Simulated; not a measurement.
# Sm2Pd4, r2SCAN: a self-consistent calculation at fixed positions

Program: an electronic-structure code (development build), plane waves with its own PAW datasets. The cell is a known structure type with other elements put in, then strained and with its atoms displaced. It was generated, and needn't be a real material.

## Input

Lengths are in Å, energies in eV and positions fractional. Keys for the starting density, mixing and convergence are left out.

```yaml
crystal:
  lattice:
    - [0.002159, 4.220916, 4.153687]
    - [4.214165, -0.071852, 4.227699]
    - [4.156995, 4.237757, -0.014682]
  atoms:
    - { symbol: Sm, position: [0.984737, 0.005535, 0.009424] }
    - { symbol: Sm, position: [0.243531, 0.25669, 0.262427] }
    - { symbol: Pd, position: [0.634769, 0.62167, 0.635206] }
    - { symbol: Pd, position: [0.089664, 0.626389, 0.623891] }
    - { symbol: Pd, position: [0.621526, 0.619499, 0.130937] }
    - { symbol: Pd, position: [0.615461, 0.105461, 0.627301] }
kpoints:
  mp_grid: { grid: [4, 4, 4], shift: [0.0, 0.0, 0.0] }
magnetization:
  spin_polarized: false
scf:
  occupations: { method: fermi_dirac }
  lower_state_search: standard
hamiltonian:
  pseudopotentials: { kind: paw }
  xc: r2scan
basis:
  ecutwfc: 500
```

## Result

- Free energy: -44451.8287 eV per cell, -7408.6381 eV per atom (its zero depends on the PAW datasets)
- Energy extrapolated to zero smearing: -44451.6405 eV per cell
- Valence electrons: 104
- k-points at the start of the run: 36
- Spin: not polarised

Electrons near each atom are the smooth valence density's integral over a sphere (radii in Å: Sm 1.40, Pd 1.40). The spheres may overlap, only waves up to 11 Å⁻¹ are summed, and the values aren't ionic charges.

| Atom | Electrons |
|---|---|
| Sm 1 | 13.58 |
| Sm 2 | 13.57 |
| Pd 3 | 17.13 |
| Pd 4 | 17.13 |
| Pd 5 | 17.10 |
| Pd 6 | 17.11 |

Long-wave Fourier components of the smooth valence density, as its integral over the cell times exp(-iG·r), in electrons:

| h k l | d, Å | Re | Im |
|---|---|---|---|
| 0 1 0 | 4.946 | -9.22 | 9.88 |
| 0 0 1 | 4.857 | -10.0 | 9.06 |
| 1 1 1 | 4.836 | -2.62 | -14.5 |
| 1 0 0 | 4.831 | -7.05 | 12.9 |
| 1 0 1 | 4.264 | -4.18 | 0.59 |
| 1 1 0 | 4.197 | -5.42 | 0.17 |
| 0 1 1 | 4.184 | -2.09 | 0.23 |
| 0 1 -1 | 3.023 | 17.5 | -1.10 |
| 1 -1 0 | 3.006 | 17.5 | -1.21 |
| 1 2 1 | 2.984 | 17.4 | -0.65 |
| 1 1 2 | 2.968 | 16.7 | 4.70 |
| 2 1 1 | 2.961 | 18.0 | 0.54 |
| 1 0 -1 | 2.943 | 17.0 | 0.09 |
| 1 -1 1 | 2.591 | 23.7 | -19.4 |

This state isn't known to be the ground state.
